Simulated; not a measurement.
# As4Ca2In4, PBE: a self-consistent calculation at fixed positions

Program: an electronic-structure code (development build), plane waves with its own PAW datasets. The cell is a crystal's, with a point defect. It was generated, and needn't be a real material.

## Input

Lengths are in Å, energies in eV and positions fractional. Keys for the starting density, mixing and convergence are left out.

```yaml
crystal:
  lattice:
    - [2.05971, 3.426311, 0.071799]
    - [-2.005917, 3.395254, 0.013866]
    - [0.250741, 0.214067, 17.041589]
  atoms:
    - { symbol: As, position: [0.981505, 0.977821, 0.497728] }
    - { symbol: Ca, position: [0.968654, 0.002908, 0.00355] }
    - { symbol: In, position: [0.656438, 0.641391, 0.330054] }
    - { symbol: In, position: [0.358089, 0.292904, 0.82487] }
    - { symbol: In, position: [0.678584, 0.665381, 0.168196] }
    - { symbol: In, position: [0.329492, 0.344601, 0.676773] }
    - { symbol: As, position: [0.306655, 0.343902, 0.402052] }
    - { symbol: As, position: [0.672722, 0.678725, 0.897822] }
    - { symbol: As, position: [0.325104, 0.337059, 0.099243] }
    - { symbol: Ca, position: [0.659396, 0.662501, 0.607391] }
kpoints:
  mp_grid: { grid: [5, 5, 1], shift: [0.0, 0.0, 0.5] }
magnetization:
  spin_polarized: false
scf:
  occupations: { method: fermi_dirac }
  lower_state_search: "off"
hamiltonian:
  pseudopotentials: { kind: paw }
  xc: pbe
basis:
  ecutwfc: 420
```

## Result

- Free energy: -45448.5028 eV per cell, -4544.8503 eV per atom (its zero depends on the PAW datasets)
- Energy extrapolated to zero smearing: -45448.4267 eV per cell
- Valence electrons: 132
- k-points at the start of the run: 13
- Spin: not polarised

Electrons near each atom are the smooth valence density's integral over a sphere (radii in Å: As 1.40, Ca 1.40, In 1.40). The spheres may overlap, only waves up to 11 Å⁻¹ are summed, and the values aren't ionic charges.

| Atom | Electrons |
|---|---|
| As 1 | 13.87 |
| Ca 2 | 8.59 |
| In 3 | 11.61 |
| In 4 | 11.66 |
| In 5 | 11.62 |
| In 6 | 11.80 |
| As 7 | 14.07 |
| As 8 | 14.28 |
| As 9 | 14.35 |
| Ca 10 | 8.84 |

Long-wave Fourier components of the smooth valence density, as the integral over the cell of the density times exp(-iG·r), in electrons:

| h k l | d, Å | Re | Im |
|---|---|---|---|
| 0 0 1 | 17.032 | -0.64 | -2.12 |
| 0 0 2 | 8.516 | 11.6 | 4.60 |
| 0 0 3 | 5.678 | -6.44 | -9.40 |
| 0 0 4 | 4.258 | -30.6 | 3.68 |
| 1 0 0 | 3.514 | -18.3 | -1.94 |
| 0 1 0 | 3.468 | -19.5 | -3.12 |
| 1 0 1 | 3.468 | -2.75 | 3.36 |
| 1 0 -1 | 3.417 | -11.8 | 6.07 |
| 1 1 0 | 3.410 | -20.6 | 6.98 |
| 0 0 5 | 3.406 | -10.1 | -2.27 |
| 0 1 -1 | 3.406 | -9.58 | -2.06 |
| 0 1 1 | 3.391 | 1.50 | 5.62 |
| 1 1 1 | 3.359 | -14.9 | -4.11 |
| 1 1 -1 | 3.328 | -2.16 | -3.39 |

This state isn't known to be the ground state.
